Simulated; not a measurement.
# CrYSr2O6, r2SCAN: a self-consistent calculation at fixed positions

Program: an electronic-structure code (development build), plane waves with its own PAW datasets. The cell is a known structure type with other elements put in, at an estimated volume. It was generated, and needn't be a real material.

## Input

Lengths are in Å, energies in eV and positions fractional. Keys for the starting density, mixing and convergence are left out.

```yaml
crystal:
  lattice:
    - [0.0, 4.14707346, 4.14707346]
    - [4.14707346, 0.0, 4.14707346]
    - [4.14707346, 4.14707346, 0.0]
  atoms:
    - { symbol: Cr, position: [0.0, 0.0, 0.0], spin: 1.0 }
    - { symbol: "Y", position: [0.5, 0.5, 0.5] }
    - { symbol: Sr, position: [0.25, 0.25, 0.25] }
    - { symbol: Sr, position: [0.75, 0.75, 0.75] }
    - { symbol: O, position: [0.768864299, 0.231135701, 0.231135701] }
    - { symbol: O, position: [0.231135701, 0.768864299, 0.768864299] }
    - { symbol: O, position: [0.231135701, 0.768864299, 0.231135701] }
    - { symbol: O, position: [0.768864299, 0.231135701, 0.768864299] }
    - { symbol: O, position: [0.231135701, 0.231135701, 0.768864299] }
    - { symbol: O, position: [0.768864299, 0.768864299, 0.231135701] }
kpoints:
  mp_grid: { grid: [4, 4, 4], shift: [0.0, 0.0, 0.0] }
magnetization:
  spin_polarized: true
scf:
  occupations: { method: fermi_dirac }
hamiltonian:
  pseudopotentials: { kind: paw }
  xc: r2scan
basis:
  ecutwfc: 500
```

## Result

- Free energy: -17777.1609 eV per cell, -1777.7161 eV per atom (its zero depends on the PAW datasets)
- Energy extrapolated to zero smearing: -17777.1112 eV per cell
- Valence electrons: 81
- k-points at the start of the run: 36 (the crystal's symmetry wasn't imposed)
- Spin: collinear
- Total spin moment of the cell: about 1.0 μB

Electrons near each atom are the smooth valence density's integral over a sphere (radii in Å: Cr 1.40, Y 1.40, Sr 1.40, O 0.95). The spheres may overlap, only waves up to 11 Å⁻¹ are summed, and the values aren't ionic charges. The spin moments are the program's own, from other spheres that don't overlap.

| Atom | Electrons | Spin moment, μB |
|---|---|---|
| Cr 1 | 14.50 | 1.09 |
| Y 2 | 9.16 | 0.00 |
| Sr 3 | 7.93 | 0.00 |
| Sr 4 | 7.93 | 0.00 |
| O 5 | 5.68 | -0.05 |
| O 6 | 5.68 | -0.05 |
| O 7 | 5.68 | -0.05 |
| O 8 | 5.68 | -0.05 |
| O 9 | 5.68 | -0.05 |
| O 10 | 5.68 | -0.05 |

Long-wave Fourier components of the smooth valence density, as its integral over the cell times exp(-iG·r), in electrons:

| h k l | d, Å | Re | Im |
|---|---|---|---|
| 0 0 1 | 4.789 | 7.53 | 0.00 |
| 0 1 0 | 4.789 | 7.53 | 0.00 |
| 1 0 0 | 4.789 | 7.53 | 0.00 |
| 1 1 1 | 4.789 | 7.53 | 0.00 |
| 0 1 1 | 4.147 | 16.2 | 0.00 |
| 1 0 1 | 4.147 | 16.2 | 0.00 |
| 1 1 0 | 4.147 | 16.2 | 0.00 |
| 0 1 -1 | 2.932 | 14.6 | 0.00 |
| 1 0 -1 | 2.932 | 14.6 | 0.00 |
| 1 1 2 | 2.932 | 14.6 | 0.00 |
| 1 -1 0 | 2.932 | 14.6 | 0.00 |
| 1 2 1 | 2.932 | 14.6 | 0.00 |
| 2 1 1 | 2.932 | 14.6 | 0.00 |
| 0 1 2 | 2.501 | 2.89 | 0.00 |

This state isn't known to be the ground state.
